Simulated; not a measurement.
# SeRh, r2SCAN: a self-consistent calculation at fixed positions

Program: an electronic-structure code (development build), plane waves with its own PAW datasets. The cell is a known structure type with other elements put in, then strained and with its atoms displaced. It was generated, and needn't be a real material.

## Input

Lengths are in Å, energies in eV and positions fractional. Keys for the starting density, mixing and convergence are left out.

```yaml
crystal:
  lattice:
    - [-0.034718, 2.619912, 2.594432]
    - [2.571301, 0.022678, 2.537036]
    - [2.604032, 2.595246, -0.010053]
  atoms:
    - { symbol: Se, position: [0.016368, 0.981463, 0.002402] }
    - { symbol: Rh, position: [0.505612, 0.485659, 0.486525] }
kpoints:
  mp_grid: { grid: [6, 6, 6], shift: [0.5, 0.0, 0.0] }
magnetization:
  spin_polarized: false
scf:
  occupations: { method: fermi_dirac }
  lower_state_search: "off"
hamiltonian:
  pseudopotentials: { kind: paw }
  xc: r2scan
basis:
  ecutwfc: 500
```

## Result

- Free energy: -11893.5906 eV per cell, -5946.7953 eV per atom (its zero depends on the PAW datasets)
- Energy extrapolated to zero smearing: -11893.5512 eV per cell
- Valence electrons: 33
- k-points at the start of the run: 108
- Spin: not polarised

Electrons near each atom are the smooth valence density's integral over a sphere (radii in Å: Se 1.40, Rh 1.40). The spheres may overlap, only waves up to 11 Å⁻¹ are summed, and the values aren't ionic charges.

| Atom | Electrons |
|---|---|
| Se 1 | 15.19 |
| Rh 2 | 16.26 |

Long-wave Fourier components of the smooth valence density, as its integral over the cell times exp(-iG·r), in electrons:

| h k l | d, Å | Re | Im |
|---|---|---|---|
| 1 0 0 | 3.036 | 0.04 | -0.75 |
| 0 0 1 | 2.998 | 0.15 | -1.09 |
| 1 1 1 | 2.982 | 0.23 | -1.53 |
| 0 1 0 | 2.947 | 0.12 | 0.30 |
| 0 1 1 | 2.604 | 19.0 | 2.63 |
| 1 0 1 | 2.596 | 19.1 | -0.67 |
| 1 1 0 | 2.570 | 18.9 | 0.65 |
| 1 0 -1 | 1.853 | 13.0 | -1.34 |
| 2 1 1 | 1.843 | 12.9 | -0.12 |
| 1 -1 0 | 1.839 | 12.8 | -2.28 |
| 1 1 2 | 1.838 | 12.8 | 1.19 |
| 0 1 -1 | 1.810 | 12.6 | 0.95 |
| 1 2 1 | 1.806 | 12.5 | 2.09 |
| 1 -1 -1 | 1.582 | 1.66 | -0.35 |

This state isn't known to be the ground state.
